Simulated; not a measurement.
# Ir, PBE: a self-consistent calculation at fixed positions

Program: an electronic-structure code (development build), plane waves with its own PAW datasets. The system is an isolated atom, molecule or cluster in a periodic box.

## Input

Lengths are in Å, energies in eV and positions fractional. Keys for the starting density, mixing and convergence are left out.

```yaml
crystal:
  lattice:
    - [9.026781, 0.0, 0.0]
    - [0.0, 8.998356, 0.0]
    - [0.0, 0.0, 9.004461]
  atoms:
    - { symbol: Ir, position: [0.5, 0.5, 0.5], spin: 3.0 }
kpoints:
  mp_grid: { grid: [1, 1, 1], shift: [0.0, 0.0, 0.0] }
magnetization:
  spin_polarized: true
scf:
  occupations: { method: fermi_dirac }
hamiltonian:
  pseudopotentials: { kind: paw }
  xc: pbe
basis:
  ecutwfc: 420
```

## Result

- Free energy: -11928.0902 eV per cell, -11928.0902 eV per atom (its zero depends on the PAW datasets)
- Energy extrapolated to zero smearing: -11927.9933 eV per cell
- Valence electrons: 17
- k-points at the start of the run: 1 (the crystal's symmetry wasn't imposed)
- Spin: collinear
- Total spin moment of the cell: about 3.0 μB

Electrons near each atom are the smooth valence density's integral over a sphere (radii in Å: Ir 1.40). The spheres may overlap, only waves up to 11 Å⁻¹ are summed, and the values aren't ionic charges. The spin moments are the program's own, from other spheres that don't overlap.

| Atom | Electrons | Spin moment, μB |
|---|---|---|
| Ir 1 | 15.25 | 3.00 |

Long-wave Fourier components of the smooth valence density, as its integral over the cell times exp(-iG·r), in electrons:

| h k l | d, Å | Re | Im |
|---|---|---|---|
| 1 0 0 | 9.027 | -15.9 | 0.00 |
| 0 0 1 | 9.005 | -15.9 | 0.00 |
| 0 1 0 | 8.998 | -15.9 | 0.00 |
| 1 0 1 | 6.375 | 14.8 | 0.00 |
| 1 0 -1 | 6.375 | 14.8 | 0.00 |
| 1 1 0 | 6.373 | 14.8 | 0.00 |
| 1 -1 0 | 6.373 | 14.8 | 0.00 |
| 0 1 1 | 6.365 | 14.8 | 0.00 |
| 0 1 -1 | 6.365 | 14.8 | 0.00 |
| 1 1 1 | 5.202 | -13.9 | 0.00 |
| 1 1 -1 | 5.202 | -13.9 | 0.00 |
| 1 -1 1 | 5.202 | -13.9 | 0.00 |
| 1 -1 -1 | 5.202 | -13.9 | 0.00 |
| 2 0 0 | 4.513 | 13.1 | 0.00 |

This state isn't known to be the ground state.
